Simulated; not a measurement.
# DyNiSb, PBE +U: a self-consistent calculation at fixed positions

Program: an electronic-structure code (development build), plane waves with its own PAW datasets. The cell is a known structure type with other elements put in, then strained and with its atoms displaced. It was generated, and needn't be a real material.

## Input

Lengths are in Å, energies in eV and positions fractional. Keys for the starting density, mixing and convergence are left out.

```yaml
crystal:
  lattice:
    - [0.006361, 3.175034, 3.164457]
    - [3.163261, -0.003164, 3.173982]
    - [3.147939, 3.169238, 0.012158]
  atoms:
    - { symbol: Dy, position: [0.464541, 0.4869, 0.519822] }
    - { symbol: Ni, position: [0.178691, 0.275269, 0.274474] }
    - { symbol: Sb, position: [0.941966, 0.966376, 0.038761] }
kpoints:
  mp_grid: { grid: [5, 5, 5], shift: [0.0, 0.5, 0.5] }
magnetization:
  spin_polarized: true
scf:
  occupations: { method: fermi_dirac }
hamiltonian:
  pseudopotentials: { kind: paw }
  xc: pbe
  hubbard:
    projectors: all-electron-ortho-atomic
    sites:
      - { species: Dy, l: f, u: 8.17, j: 0.85 }
      - { species: Ni, l: d, u: 6.0, j: 0.84 }
basis:
  ecutwfc: 420
```

## Result

- Free energy: -22929.5278 eV per cell, -7643.1759 eV per atom (its zero depends on the PAW datasets)
- Energy extrapolated to zero smearing: -22929.5240 eV per cell
- Valence electrons: 53
- k-points at the start of the run: 63
- Spin: collinear
- Total spin moment of the cell: about 5.0 μB

Electrons near each atom are the smooth valence density's integral over a sphere (radii in Å: Dy 1.40, Ni 1.38, Sb 1.40). The spheres may overlap, only waves up to 11 Å⁻¹ are summed, and the values aren't ionic charges. The spin moments are the program's own, from other spheres that don't overlap.

| Atom | Electrons | Spin moment, μB |
|---|---|---|
| Dy 1 | 17.84 | 5.01 |
| Ni 2 | 17.92 | -0.06 |
| Sb 3 | 13.28 | -0.02 |

Long-wave Fourier components of the smooth valence density, as its integral over the cell times exp(-iG·r), in electrons:

| h k l | d, Å | Re | Im |
|---|---|---|---|
| 0 1 0 | 3.663 | -6.43 | -13.8 |
| 1 1 1 | 3.658 | -6.21 | 15.6 |
| 1 0 0 | 3.648 | 2.30 | -12.9 |
| 0 0 1 | 3.639 | -6.33 | -15.5 |
| 1 0 1 | 3.174 | 8.66 | -1.70 |
| 1 1 0 | 3.163 | 6.62 | 4.93 |
| 0 1 1 | 3.152 | 8.77 | 3.48 |
| 2 1 1 | 2.241 | 23.6 | 14.4 |
| 1 2 1 | 2.240 | 26.5 | 5.66 |
| 1 -1 0 | 2.240 | 25.6 | 8.96 |
| 0 1 -1 | 2.239 | 26.9 | 4.82 |
| 1 1 2 | 2.233 | 27.7 | 0.92 |
| 1 0 -1 | 2.225 | 23.9 | 13.5 |
| 1 -1 1 | 1.914 | 1.90 | -9.69 |

This state isn't known to be the ground state. An open f shell has many self-consistent states, and a run often ends in a higher one.
